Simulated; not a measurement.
# Ni2Hg2, a composed functional: a self-consistent calculation at fixed positions

Program: an electronic-structure code (development build), plane waves with its own PAW datasets. The cell is strained, with displaced atoms. It was generated, and needn't be a real material.

## Input

Lengths are in Å, energies in eV and positions fractional. Keys for the starting density, mixing and convergence are left out.

```yaml
crystal:
  lattice:
    - [4.36019, -0.078284, -0.09249]
    - [-0.078284, 4.359138, 0.065798]
    - [-0.06882, 0.048959, 3.107354]
  atoms:
    - { symbol: Ni, position: [0.042234, 0.548992, 0.468179], spin: 2.0 }
    - { symbol: Ni, position: [0.555326, 0.033941, 0.465996], spin: -2.0 }
    - { symbol: Hg, position: [0.063023, 0.00041, 0.982212] }
    - { symbol: Hg, position: [0.484843, 0.48932, 0.974181] }
kpoints:
  mp_grid: { grid: [4, 4, 6], shift: [0, 0, 0] }
magnetization:
  spin_polarized: true
scf:
  occupations: { method: cold, width: 0.0136 }
hamiltonian:
  pseudopotentials: { kind: paw }
  xc:
    exchange: pbe
    correlation: pbe
    exx: { coeff: 0.2, omega: 0.205 }
basis:
  ecutwfc: 420
```

## Result

- Free energy: -39306.9065 eV per cell, -9826.7266 eV per atom (its zero depends on the PAW datasets)
- Energy extrapolated to zero smearing: -39306.9065 eV per cell
- Valence electrons: 76
- k-points at the start of the run: 52
- Spin: collinear
- Total spin moment of the cell: about -0.1 μB

Electrons near each atom are the smooth valence density's integral over a sphere (radii in Å: Ni 1.38, Hg 1.40). The spheres may overlap, only waves up to 11 Å⁻¹ are summed, and the values aren't ionic charges. The spin moments are the program's own, from other spheres that don't overlap.

| Atom | Electrons | Spin moment, μB |
|---|---|---|
| Ni 1 | 17.81 | -0.04 |
| Ni 2 | 17.72 | -0.09 |
| Hg 3 | 18.85 | 0.00 |
| Hg 4 | 18.86 | 0.00 |

Long-wave Fourier components of the smooth valence density, as its integral over the cell times exp(-iG·r), in electrons:

| h k l | d, Å | Re | Im |
|---|---|---|---|
| 0 1 0 | 4.356 | 0.42 | 0.34 |
| 1 0 0 | 4.355 | -0.76 | -6.34 |
| 1 -1 0 | 3.135 | -2.96 | -3.33 |
| 0 0 1 | 3.104 | -1.81 | -2.22 |
| 1 1 0 | 3.027 | 0.82 | 12.0 |
| 1 0 -1 | 2.580 | -1.93 | -5.57 |
| 0 1 1 | 2.564 | 0.15 | -2.64 |
| 0 1 -1 | 2.493 | -0.47 | -1.09 |
| 1 0 1 | 2.478 | -0.16 | -6.36 |
| 1 -1 -1 | 2.265 | 39.7 | -11.5 |
| 0 2 0 | 2.178 | 37.0 | -10.1 |
| 2 0 0 | 2.178 | 33.2 | -17.5 |
| 1 1 -1 | 2.177 | 32.6 | -20.1 |
| 1 1 1 | 2.158 | 37.5 | -7.60 |

This state isn't known to be the ground state.
